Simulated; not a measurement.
# KAs4O6Cl, r2SCAN: a self-consistent calculation at fixed positions

Program: an electronic-structure code (development build), plane waves with its own PAW datasets. The cell is a known structure type with other elements put in, then strained and with its atoms displaced. It was generated, and needn't be a real material.

## Input

Lengths are in Å, energies in eV and positions fractional. Keys for the starting density, mixing and convergence are left out.

```yaml
crystal:
  lattice:
    - [5.420865, -0.008441, 0.008222]
    - [-2.717742, 4.513354, 0.003892]
    - [0.014006, 0.015741, 9.007351]
  atoms:
    - { symbol: K, position: [0.011298, 0.981446, 0.519883] }
    - { symbol: As, position: [0.30951, 0.683312, 0.207753] }
    - { symbol: As, position: [0.691914, 0.278128, 0.202114] }
    - { symbol: As, position: [0.356062, 0.712366, 0.803948] }
    - { symbol: As, position: [0.664563, 0.32221, 0.806198] }
    - { symbol: O, position: [0.531244, 0.009865, 0.301043] }
    - { symbol: O, position: [0.523818, 0.532849, 0.312604] }
    - { symbol: O, position: [0.971982, 0.503189, 0.331827] }
    - { symbol: O, position: [0.953842, 0.495684, 0.680762] }
    - { symbol: O, position: [0.520656, 0.518727, 0.684307] }
    - { symbol: O, position: [0.508546, 0.085847, 0.659899] }
    - { symbol: Cl, position: [0.958393, 0.921228, 0.990774] }
kpoints:
  mp_grid: { grid: [4, 4, 2], shift: [0.0, 0.5, 0.0] }
magnetization:
  spin_polarized: false
scf:
  occupations: { method: methfessel_paxton, width: 0.0266 }
  lower_state_search: "off"
hamiltonian:
  pseudopotentials: { kind: paw }
  xc: r2scan
basis:
  ecutwfc: 500
```

## Result

- Free energy: -25491.2268 eV per cell, -2124.2689 eV per atom (its zero depends on the PAW datasets)
- Energy extrapolated to zero smearing: -25491.2268 eV per cell
- Valence electrons: 112
- k-points at the start of the run: 16
- Spin: not polarised

Electrons near each atom are the smooth valence density's integral over a sphere (radii in Å: K 1.40, As 1.40, O 0.95, Cl 1.28). The spheres may overlap, only waves up to 11 Å⁻¹ are summed, and the values aren't ionic charges.

| Atom | Electrons |
|---|---|
| K 1 | 7.80 |
| As 2 | 14.77 |
| As 3 | 15.80 |
| As 4 | 13.79 |
| As 5 | 15.28 |
| O 6 | 6.18 |
| O 7 | 5.55 |
| O 8 | 5.72 |
| O 9 | 5.67 |
| O 10 | 5.61 |
| O 11 | 5.72 |
| Cl 12 | 6.16 |

Long-wave Fourier components of the smooth valence density, as its integral over the cell times exp(-iG·r), in electrons:

| h k l | d, Å | Re | Im |
|---|---|---|---|
| 0 0 1 | 9.007 | 0.85 | 0.46 |
| 1 -1 0 | 4.653 | -31.0 | -4.79 |
| 1 0 0 | 4.639 | -21.4 | 7.22 |
| 0 1 0 | 4.509 | -15.3 | 1.91 |
| 0 0 2 | 4.504 | -46.8 | -0.01 |
| 1 -1 1 | 4.135 | -0.27 | 8.47 |
| 1 -1 -1 | 4.132 | -13.0 | -4.31 |
| 1 0 1 | 4.132 | -5.10 | -2.19 |
| 1 0 -1 | 4.117 | -4.01 | 3.11 |
| 0 1 1 | 4.038 | -0.81 | 1.01 |
| 0 1 -1 | 4.026 | -2.52 | 2.97 |
| 1 0 2 | 3.239 | 30.5 | -4.73 |
| 1 -1 2 | 3.237 | 34.1 | -1.41 |
| 1 -1 -2 | 3.235 | 37.3 | -2.64 |

This state isn't known to be the ground state.
